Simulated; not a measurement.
# Ge2Ag2Cr2, PBE: a self-consistent calculation at fixed positions

Program: an electronic-structure code (development build), plane waves with its own PAW datasets. The cell is a known structure type with other elements put in, then strained and with its atoms displaced. It was generated, and needn't be a real material.

## Input

Lengths are in Å, energies in eV and positions fractional. Keys for the starting density, mixing and convergence are left out.

```yaml
crystal:
  lattice:
    - [4.305697, 0.008688, 0.013434]
    - [-2.145325, 3.775935, 0.026519]
    - [0.016891, 0.048254, 5.527027]
  atoms:
    - { symbol: Ge, position: [0.327852, 0.666935, 0.758336] }
    - { symbol: Ge, position: [0.683223, 0.350205, 0.238318] }
    - { symbol: Ag, position: [0.327229, 0.653082, 0.239171] }
    - { symbol: Ag, position: [0.699424, 0.383521, 0.752693] }
    - { symbol: Cr, position: [0.981272, 0.995296, 0.007781] }
    - { symbol: Cr, position: [0.023748, 0.997342, 0.485653] }
kpoints:
  mp_grid: { grid: [5, 5, 3], shift: [0.0, 0.5, 0.5] }
magnetization:
  spin_polarized: false
scf:
  occupations: { method: fermi_dirac }
  lower_state_search: "off"
hamiltonian:
  pseudopotentials: { kind: paw }
  xc: pbe
basis:
  ecutwfc: 420
```

## Result

- Free energy: -30522.8895 eV per cell, -5087.1482 eV per atom (its zero depends on the PAW datasets)
- Energy extrapolated to zero smearing: -30522.7608 eV per cell
- Valence electrons: 94
- k-points at the start of the run: 38
- Spin: not polarised

Electrons near each atom are the smooth valence density's integral over a sphere (radii in Å: Ge 1.40, Ag 1.40, Cr 1.40). The spheres may overlap, only waves up to 11 Å⁻¹ are summed, and the values aren't ionic charges.

| Atom | Electrons |
|---|---|
| Ge 1 | 13.22 |
| Ge 2 | 13.23 |
| Ag 3 | 18.45 |
| Ag 4 | 18.43 |
| Cr 5 | 13.28 |
| Cr 6 | 13.18 |

Long-wave Fourier components of the smooth valence density, as its integral over the cell times exp(-iG·r), in electrons:

| h k l | d, Å | Re | Im |
|---|---|---|---|
| 0 0 1 | 5.526 | 3.00 | -1.66 |
| 0 1 0 | 3.780 | -9.43 | 3.35 |
| 1 0 0 | 3.748 | 0.46 | 0.95 |
| 1 -1 0 | 3.735 | -2.38 | -1.43 |
| 0 1 1 | 3.146 | 1.48 | -2.17 |
| 1 0 1 | 3.122 | -7.06 | 2.24 |
| 1 -1 -1 | 3.099 | -7.29 | 3.81 |
| 0 1 -1 | 3.095 | -4.05 | 3.27 |
| 1 -1 1 | 3.090 | 5.30 | 1.89 |
| 1 0 -1 | 3.082 | 5.11 | 2.20 |
| 0 0 2 | 2.763 | -24.3 | -0.87 |
| 0 1 2 | 2.249 | 35.5 | -0.16 |
| 1 0 2 | 2.239 | 29.4 | 0.05 |
| 1 -1 -2 | 2.225 | 30.6 | -1.31 |

This state isn't known to be the ground state.
